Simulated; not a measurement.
# Bi2O2Br2C, PBE: a self-consistent calculation at fixed positions

Program: an electronic-structure code (development build), plane waves with its own PAW datasets. The cell is a crystal's, with a point defect. It was generated, and needn't be a real material.

## Input

Lengths are in Å, energies in eV and positions fractional. Keys for the starting density, mixing and convergence are left out.

```yaml
crystal:
  lattice:
    - [3.97158, -0.019763, -0.015886]
    - [-0.019763, 3.962212, -0.004162]
    - [-0.032765, -0.008584, 8.162151]
  atoms:
    - { symbol: Bi, position: [0.048903, 0.51556, 0.187866] }
    - { symbol: Bi, position: [0.495225, 0.987583, 0.834111] }
    - { symbol: O, position: [0.010283, 0.928439, 0.994775] }
    - { symbol: O, position: [0.417537, 0.479446, 0.990742] }
    - { symbol: Br, position: [0.964648, 0.506055, 0.646541] }
    - { symbol: Br, position: [0.581003, 0.061099, 0.328096] }
    - { symbol: C, position: [0.086737, 0.964034, 0.421915] }
kpoints:
  mp_grid: { grid: [5, 5, 3], shift: [0.5, 0.5, 0.5] }
magnetization:
  spin_polarized: false
scf:
  occupations: { method: fermi_dirac, width: 0.0188 }
  lower_state_search: "off"
hamiltonian:
  pseudopotentials: { kind: paw }
  xc: pbe
basis:
  ecutwfc: 420
```

## Result

- Free energy: -31738.5172 eV per cell, -4534.0739 eV per atom (its zero depends on the PAW datasets)
- Energy extrapolated to zero smearing: -31738.5150 eV per cell
- Valence electrons: 60
- k-points at the start of the run: 38
- Spin: not polarised

Electrons near each atom are the smooth valence density's integral over a sphere (radii in Å: Bi 1.40, O 0.95, Br 1.40, C 1.06). The spheres may overlap, only waves up to 11 Å⁻¹ are summed, and the values aren't ionic charges.

| Atom | Electrons |
|---|---|
| Bi 1 | 12.72 |
| Bi 2 | 12.55 |
| O 3 | 5.57 |
| O 4 | 5.59 |
| Br 5 | 6.05 |
| Br 6 | 6.26 |
| C 7 | 3.35 |

Long-wave Fourier components of the smooth valence density, as its integral over the cell times exp(-iG·r), in electrons:

| h k l | d, Å | Re | Im |
|---|---|---|---|
| 0 0 1 | 8.162 | 13.6 | -2.50 |
| 0 0 2 | 4.081 | -3.70 | 4.38 |
| 1 0 0 | 3.971 | 3.32 | -4.72 |
| 0 1 0 | 3.962 | 1.90 | 2.54 |
| 1 0 -1 | 3.582 | -1.47 | 7.49 |
| 0 1 -1 | 3.567 | -0.04 | -6.79 |
| 0 1 1 | 3.561 | -1.82 | 11.2 |
| 1 0 1 | 3.560 | -5.24 | -15.5 |
| 1 0 -2 | 2.858 | 1.38 | 12.1 |
| 0 1 -2 | 2.846 | 1.36 | -16.1 |
| 0 1 2 | 2.840 | 2.06 | 18.5 |
| 1 0 2 | 2.835 | 0.14 | -16.3 |
| 1 -1 0 | 2.819 | -10.2 | -0.45 |
| 1 1 0 | 2.791 | -8.46 | 7.05 |

This state isn't known to be the ground state.
